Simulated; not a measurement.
# Fe2Rb2S4, r2SCAN: a self-consistent calculation at fixed positions

Program: an electronic-structure code (development build), plane waves with its own PAW datasets. The cell matches entry 1008342 of the Crystallography Open Database, at 0.982 times its volume per atom.

## Input

Lengths are in Å, energies in eV and positions fractional. Keys for the starting density, mixing and convergence are left out.

```yaml
crystal:
  lattice:
    - [3.57253423, 5.77399849, 0.0]
    - [3.57253423, -5.77399849, 0.0]
    - [2.04101082, 0.0, -5.00135908]
  atoms:
    - { symbol: Fe, position: [0.0, 0.0, 0.75], spin: 4.0 }
    - { symbol: Fe, position: [0.0, 0.0, 0.25], spin: -4.0 }
    - { symbol: Rb, position: [0.354, 0.646, 0.75] }
    - { symbol: Rb, position: [0.646, 0.354, 0.25] }
    - { symbol: S, position: [0.299, 0.079, 0.93] }
    - { symbol: S, position: [0.921, 0.701, 0.57] }
    - { symbol: S, position: [0.701, 0.921, 0.07] }
    - { symbol: S, position: [0.079, 0.299, 0.43] }
kpoints:
  mp_grid: { grid: [3, 3, 4], shift: [0.0, 0.0, 0.0] }
magnetization:
  spin_polarized: true
scf:
  occupations: { method: fermi_dirac }
hamiltonian:
  pseudopotentials: { kind: paw }
  xc: r2scan
basis:
  ecutwfc: 500
```

## Result

- Free energy: -19159.1886 eV per cell, -2394.8986 eV per atom (its zero depends on the PAW datasets)
- Energy extrapolated to zero smearing: -19159.1879 eV per cell
- Valence electrons: 74
- k-points at the start of the run: 14
- Spin: collinear
- Total spin moment of the cell: about 0.0 μB

Electrons near each atom are the smooth valence density's integral over a sphere (radii in Å: Fe 1.40, Rb 1.40, S 1.32). The spheres may overlap, only waves up to 11 Å⁻¹ are summed, and the values aren't ionic charges. The spin moments are the program's own, from other spheres that don't overlap.

| Atom | Electrons | Spin moment, μB |
|---|---|---|
| Fe 1 | 15.87 | 3.19 |
| Fe 2 | 15.87 | -3.19 |
| Rb 3 | 7.46 | 0.00 |
| Rb 4 | 7.46 | 0.00 |
| S 5 | 5.43 | -0.03 |
| S 6 | 5.43 | -0.03 |
| S 7 | 5.43 | 0.03 |
| S 8 | 5.43 | 0.03 |

Long-wave Fourier components of the smooth valence density, as its integral over the cell times exp(-iG·r), in electrons:

| h k l | d, Å | Re | Im |
|---|---|---|---|
| 1 -1 0 | 5.774 | 28.7 | 0.00 |
| 0 1 0 | 5.740 | 25.7 | 0.00 |
| 1 0 0 | 5.740 | 25.7 | 0.00 |
| 0 1 1 | 4.589 | -2.21 | 0.00 |
| 1 0 1 | 4.589 | 2.21 | 0.00 |
| 1 -1 1 | 3.780 | -4.18 | 0.00 |
| 1 -1 -1 | 3.780 | 4.18 | 0.00 |
| 1 -2 0 | 3.327 | 30.2 | 0.00 |
| 2 -1 0 | 3.327 | 30.2 | 0.00 |
| 1 1 0 | 3.308 | 24.4 | 0.00 |
| 0 1 -1 | 3.276 | 15.1 | 0.00 |
| 1 0 -1 | 3.276 | -15.1 | 0.00 |
| 1 -2 -1 | 3.050 | 3.30 | 0.00 |
| 2 -1 1 | 3.050 | -3.30 | 0.00 |

This state isn't known to be the ground state.
